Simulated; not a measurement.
# Ni4As8, r2SCAN: a self-consistent calculation at fixed positions

Program: an electronic-structure code (development build), plane waves with its own PAW datasets. The cell is a known structure type with other elements put in, then strained and with its atoms displaced. It was generated, and needn't be a real material.

## Input

Lengths are in Å, energies in eV and positions fractional. Keys for the starting density, mixing and convergence are left out.

```yaml
crystal:
  lattice:
    - [5.856018, 0.001758, -0.001078]
    - [0.001758, 5.943357, -0.018806]
    - [-0.001078, -0.018806, 5.886237]
  atoms:
    - { symbol: Ni, position: [0.984896, 0.003589, 0.997366] }
    - { symbol: Ni, position: [0.501489, 0.001083, 0.490832] }
    - { symbol: Ni, position: [0.51031, 0.500067, 0.996053] }
    - { symbol: Ni, position: [0.997867, 0.478212, 0.491171] }
    - { symbol: As, position: [0.37937, 0.403316, 0.37386] }
    - { symbol: As, position: [0.114972, 0.607903, 0.905388] }
    - { symbol: As, position: [0.887979, 0.090619, 0.61359] }
    - { symbol: As, position: [0.612411, 0.88916, 0.10206] }
    - { symbol: As, position: [0.605496, 0.593446, 0.615929] }
    - { symbol: As, position: [0.898763, 0.394976, 0.118675] }
    - { symbol: As, position: [0.101949, 0.880286, 0.399513] }
    - { symbol: As, position: [0.396958, 0.119635, 0.890941] }
kpoints:
  mp_grid: { grid: [3, 3, 3], shift: [0.0, 0.5, 0.0] }
magnetization:
  spin_polarized: false
scf:
  occupations: { method: fermi_dirac }
  lower_state_search: "off"
hamiltonian:
  pseudopotentials: { kind: paw }
  xc: r2scan
basis:
  ecutwfc: 500
```

## Result

- Free energy: -62298.8802 eV per cell, -5191.5734 eV per atom (its zero depends on the PAW datasets)
- Energy extrapolated to zero smearing: -62298.8141 eV per cell
- Valence electrons: 192
- k-points at the start of the run: 14
- Spin: not polarised

Electrons near each atom are the smooth valence density's integral over a sphere (radii in Å: Ni 1.38, As 1.40). The spheres may overlap, only waves up to 11 Å⁻¹ are summed, and the values aren't ionic charges.

| Atom | Electrons |
|---|---|
| Ni 1 | 17.79 |
| Ni 2 | 17.68 |
| Ni 3 | 17.92 |
| Ni 4 | 17.82 |
| As 5 | 14.25 |
| As 6 | 14.24 |
| As 7 | 14.33 |
| As 8 | 14.26 |
| As 9 | 14.20 |
| As 10 | 14.33 |
| As 11 | 14.26 |
| As 12 | 14.19 |

Long-wave Fourier components of the smooth valence density, as the integral over the cell of the density times exp(-iG·r), in electrons:

| h k l | d, Å | Re | Im |
|---|---|---|---|
| 0 1 0 | 5.943 | -1.85 | -1.43 |
| 0 0 1 | 5.886 | 1.72 | -2.06 |
| 1 0 0 | 5.856 | 0.56 | 2.45 |
| 0 1 -1 | 4.196 | -1.26 | -2.21 |
| 1 1 0 | 4.173 | 0.91 | 2.95 |
| 1 -1 0 | 4.170 | 1.39 | 4.13 |
| 0 1 1 | 4.169 | -0.79 | 3.51 |
| 1 0 -1 | 4.152 | -0.11 | 3.57 |
| 1 0 1 | 4.151 | -3.29 | -0.34 |
| 1 1 -1 | 3.412 | 15.4 | -1.89 |
| 1 -1 1 | 3.409 | 19.8 | 4.03 |
| 1 1 1 | 3.397 | 16.1 | 6.54 |
| 1 -1 -1 | 3.396 | 16.2 | -3.84 |
| 0 2 0 | 2.972 | 72.9 | 3.69 |

This state isn't known to be the ground state. Spin polarisation was switched off, and a magnetic state may lie much lower.
